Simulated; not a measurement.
# Au2Ce, a composed functional: a self-consistent calculation at fixed positions

Program: an electronic-structure code (development build), plane waves with its own PAW datasets. The cell is a known structure type with other elements put in, at an estimated volume. It was generated, and needn't be a real material.

## Input

Lengths are in Å, energies in eV and positions fractional. Keys for the starting density, mixing and convergence are left out.

```yaml
crystal:
  lattice:
    - [0.0, 3.77818883, 0.0]
    - [3.77818883, 0.0, 0.0]
    - [1.88909391, 1.88909391, -4.71178519]
  atoms:
    - { symbol: Au, position: [0.325, 0.325, 0.35] }
    - { symbol: Au, position: [0.675, 0.675, 0.65] }
    - { symbol: Ce, position: [0.0, 0.0, 0.0] }
kpoints:
  mp_grid: { grid: [5, 5, 4], shift: [0.5, 0.5, 0.5] }
magnetization:
  spin_polarized: false
scf:
  occupations: { method: gaussian, width: 0.0243 }
  lower_state_search: "off"
hamiltonian:
  pseudopotentials: { kind: paw }
  xc: { exchange: { rpw86: 0.5, slater: 0.5 }, correlation: pbesol }
basis:
  ecutwfc: 420
```

## Result

- Free energy: -32527.9966 eV per cell, -10842.6655 eV per atom (its zero depends on the PAW datasets)
- Energy extrapolated to zero smearing: -32527.9957 eV per cell
- Valence electrons: 50
- k-points at the start of the run: 30
- Spin: not polarised

Electrons near each atom are the smooth valence density's integral over a sphere (radii in Å: Au 1.40, Ce 1.40). The spheres may overlap, only waves up to 11 Å⁻¹ are summed, and the values aren't ionic charges.

| Atom | Electrons |
|---|---|
| Au 1 | 17.84 |
| Au 2 | 17.84 |
| Ce 3 | 9.32 |

Long-wave Fourier components of the smooth valence density, as the integral over the cell of the density times exp(-iG·r), in electrons:

| h k l | d, Å | Re | Im |
|---|---|---|---|
| 0 0 1 | 4.712 | -10.4 | 0.00 |
| 0 1 0 | 3.507 | -6.30 | 0.00 |
| 0 1 1 | 3.507 | -6.30 | 0.00 |
| 1 0 0 | 3.507 | -6.30 | 0.00 |
| 1 0 1 | 3.507 | -6.30 | 0.00 |
| 1 1 1 | 2.672 | 24.5 | 0.00 |
| 1 -1 0 | 2.672 | 24.5 | 0.00 |
| 0 1 2 | 2.415 | 21.1 | 0.00 |
| 0 1 -1 | 2.415 | 21.1 | 0.00 |
| 1 0 2 | 2.415 | 21.1 | 0.00 |
| 1 0 -1 | 2.415 | 21.1 | 0.00 |
| 0 0 2 | 2.356 | -3.03 | 0.00 |
| 1 1 2 | 2.324 | -7.65 | 0.00 |
| 1 -1 1 | 2.324 | -7.65 | 0.00 |

This state isn't known to be the ground state. Spin polarisation was switched off, and a magnetic state may lie much lower.
